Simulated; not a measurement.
# F6KYCs2, PBE: a self-consistent calculation at fixed positions

Program: an electronic-structure code (development build), plane waves with its own PAW datasets. The cell matches entry 1539460 of the Crystallography Open Database, at 0.993 times its volume per atom.

## Input

Lengths are in Å, energies in eV and positions fractional. Keys for the starting density, mixing and convergence are left out.

```yaml
crystal:
  lattice:
    - [0.0, 4.711972, 4.711972]
    - [4.711972, 0.0, 4.711972]
    - [4.711972, 4.711972, 0.0]
  atoms:
    - { symbol: F, position: [0.775, 0.225, 0.225] }
    - { symbol: F, position: [0.225, 0.775, 0.225] }
    - { symbol: F, position: [0.225, 0.775, 0.775] }
    - { symbol: F, position: [0.775, 0.225, 0.775] }
    - { symbol: F, position: [0.225, 0.225, 0.775] }
    - { symbol: F, position: [0.775, 0.775, 0.225] }
    - { symbol: K, position: [0.5, 0.5, 0.5] }
    - { symbol: "Y", position: [0.0, 0.0, 0.0] }
    - { symbol: Cs, position: [0.25, 0.25, 0.25] }
    - { symbol: Cs, position: [0.75, 0.75, 0.75] }
kpoints:
  mp_grid: { grid: [4, 4, 4], shift: [0.0, 0.0, 0.0] }
magnetization:
  spin_polarized: false
scf:
  occupations: { method: fermi_dirac }
  lower_state_search: "off"
hamiltonian:
  pseudopotentials: { kind: paw }
  xc: pbe
basis:
  ecutwfc: 420
```

## Result

- Free energy: -21594.7665 eV per cell, -2159.4766 eV per atom (its zero depends on the PAW datasets)
- Energy extrapolated to zero smearing: -21594.7665 eV per cell
- Valence electrons: 80
- k-points at the start of the run: 8
- Spin: not polarised

Electrons near each atom are the smooth valence density's integral over a sphere (radii in Å: F 0.96, K 1.40, Y 1.40, Cs 1.40). The spheres may overlap, only waves up to 11 Å⁻¹ are summed, and the values aren't ionic charges.

| Atom | Electrons |
|---|---|
| F 1 | 6.72 |
| F 2 | 6.72 |
| F 3 | 6.72 |
| F 4 | 6.72 |
| F 5 | 6.72 |
| F 6 | 6.72 |
| K 7 | 7.89 |
| Y 8 | 9.31 |
| Cs 9 | 6.68 |
| Cs 10 | 6.68 |

Long-wave Fourier components of the smooth valence density, as its integral over the cell times exp(-iG·r), in electrons:

| h k l | d, Å | Re | Im |
|---|---|---|---|
| 0 0 1 | 5.441 | 7.25 | 0.00 |
| 0 1 0 | 5.441 | 7.25 | 0.00 |
| 1 0 0 | 5.441 | 7.25 | 0.00 |
| 1 1 1 | 5.441 | 7.25 | 0.00 |
| 0 1 1 | 4.712 | 17.1 | 0.00 |
| 1 0 1 | 4.712 | 17.1 | 0.00 |
| 1 1 0 | 4.712 | 17.1 | 0.00 |
| 0 1 -1 | 3.332 | 8.15 | 0.00 |
| 1 0 -1 | 3.332 | 8.15 | 0.00 |
| 1 1 2 | 3.332 | 8.15 | 0.00 |
| 1 2 1 | 3.332 | 8.15 | 0.00 |
| 1 -1 0 | 3.332 | 8.15 | 0.00 |
| 2 1 1 | 3.332 | 8.15 | 0.00 |
| 0 1 2 | 2.841 | -1.36 | 0.00 |

This state isn't known to be the ground state.
